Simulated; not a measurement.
# S2O4, a composed functional: a self-consistent calculation at fixed positions

Program: an electronic-structure code (development build), plane waves with its own PAW datasets. The cell is a known structure type with other elements put in, at an estimated volume, with no exact symmetry. It was generated, and needn't be a real material.

## Input

Lengths are in Å, energies in eV and positions fractional. Keys for the starting density, mixing and convergence are left out.

```yaml
crystal:
  lattice:
    - [-6.07862896, -0.10358555, 0.09235481]
    - [-0.0973935, -2.92103615, 3.10594795]
    - [0.00397398, 2.91019384, 3.09545822]
  atoms:
    - { symbol: S, position: [0.000278, 0.996987, 0.993051] }
    - { symbol: S, position: [0.487138, 0.498621, 0.521507] }
    - { symbol: O, position: [0.857758, 0.962338, 0.272887] }
    - { symbol: O, position: [0.160104, 0.273682, 0.975616] }
    - { symbol: O, position: [0.631313, 0.480377, 0.76549] }
    - { symbol: O, position: [0.351891, 0.770111, 0.46907] }
kpoints:
  mp_grid: { grid: [3, 4, 4], shift: [0.0, 0.5, 0.0] }
magnetization:
  spin_polarized: false
scf:
  occupations: { method: fermi_dirac }
  lower_state_search: "off"
hamiltonian:
  pseudopotentials: { kind: paw }
  xc: { exchange: rpw86, correlation: none }
basis:
  ecutwfc: 420
```

## Result

- Free energy: -4056.6670 eV per cell, -676.1112 eV per atom (its zero depends on the PAW datasets)
- Energy extrapolated to zero smearing: -4056.6670 eV per cell
- Valence electrons: 36
- k-points at the start of the run: 24
- Spin: not polarised

Electrons near each atom are the smooth valence density's integral over a sphere (radii in Å: S 1.32, O 0.95). The spheres may overlap, only waves up to 11 Å⁻¹ are summed, and the values aren't ionic charges.

| Atom | Electrons |
|---|---|
| S 1 | 6.95 |
| S 2 | 8.49 |
| O 3 | 5.78 |
| O 4 | 5.67 |
| O 5 | 6.02 |
| O 6 | 5.95 |

Long-wave Fourier components of the smooth valence density, as its integral over the cell times exp(-iG·r), in electrons:

| h k l | d, Å | Re | Im |
|---|---|---|---|
| 1 0 0 | 6.074 | -0.66 | -1.15 |
| 0 1 0 | 4.252 | -0.24 | 0.59 |
| 0 0 1 | 4.241 | -0.25 | 0.45 |
| 1 1 0 | 3.561 | 10.7 | -3.65 |
| 1 0 -1 | 3.484 | 10.3 | 5.26 |
| 1 0 1 | 3.470 | 10.4 | -5.52 |
| 1 -1 0 | 3.411 | 11.6 | 4.45 |
| 0 1 1 | 3.100 | 5.65 | -17.9 |
| 2 0 0 | 3.037 | 0.33 | 0.54 |
| 0 1 -1 | 2.914 | -0.70 | 0.29 |
| 1 1 1 | 2.795 | -0.57 | 0.86 |
| 1 -1 -1 | 2.728 | 0.52 | -0.90 |
| 1 1 -1 | 2.663 | -12.5 | -0.41 |
| 1 -1 1 | 2.593 | 11.8 | 0.50 |

This state isn't known to be the ground state.
